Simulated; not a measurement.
# C2Ni, PBE: a self-consistent calculation at fixed positions

Program: an electronic-structure code (development build), plane waves with its own PAW datasets. The cell is a crystal's, with a point defect. It was generated, and needn't be a real material.

## Input

Lengths are in Å, energies in eV and positions fractional. Keys for the starting density, mixing and convergence are left out.

```yaml
crystal:
  lattice:
    - [-3.520459, 0.014151, 0.012828]
    - [-0.001923, -2.274182, 2.99385]
    - [-0.019811, 2.209974, 2.945945]
  atoms:
    - { symbol: C, position: [0.496253, 0.148055, 0.446828] }
    - { symbol: C, position: [0.496271, 0.460714, 0.143648] }
    - { symbol: Ni, position: [0.499037, 0.615321, 0.62635] }
kpoints:
  mp_grid: { grid: [5, 5, 5], shift: [0.5, 0.5, 0.5] }
magnetization:
  spin_polarized: false
scf:
  occupations: { method: fermi_dirac }
  lower_state_search: "off"
hamiltonian:
  pseudopotentials: { kind: paw }
  xc: pbe
basis:
  ecutwfc: 420
```

## Result

- Free energy: -6337.3847 eV per cell, -2112.4616 eV per atom (its zero depends on the PAW datasets)
- Energy extrapolated to zero smearing: -6337.3319 eV per cell
- Valence electrons: 26
- k-points at the start of the run: 63
- Spin: not polarised

Electrons near each atom are the smooth valence density's integral over a sphere (radii in Å: C 1.06, Ni 1.38). The spheres may overlap, only waves up to 11 Å⁻¹ are summed, and the values aren't ionic charges.

| Atom | Electrons |
|---|---|
| C 1 | 3.94 |
| C 2 | 4.04 |
| Ni 3 | 18.03 |

Long-wave Fourier components of the smooth valence density, as its integral over the cell times exp(-iG·r), in electrons:

| h k l | d, Å | Re | Im |
|---|---|---|---|
| 0 1 0 | 3.616 | -11.9 | 6.86 |
| 0 0 1 | 3.542 | -10.9 | 7.38 |
| 1 0 0 | 3.520 | -19.7 | -0.21 |
| 0 1 1 | 2.969 | -2.94 | -10.8 |
| 1 -1 0 | 2.525 | 9.88 | 6.35 |
| 1 1 0 | 2.520 | 9.88 | -6.20 |
| 1 0 1 | 2.510 | 9.16 | -6.70 |
| 1 0 -1 | 2.483 | 9.08 | 6.80 |
| 1 1 1 | 2.278 | 1.90 | 9.77 |
| 1 -1 -1 | 2.261 | 1.93 | -9.63 |
| 0 1 -1 | 2.242 | 10.3 | 0.84 |
| 1 -1 1 | 1.898 | -9.28 | 0.68 |
| 1 1 -1 | 1.884 | -9.21 | -0.76 |
| 0 2 1 | 1.825 | 6.84 | 8.09 |

This state isn't known to be the ground state.
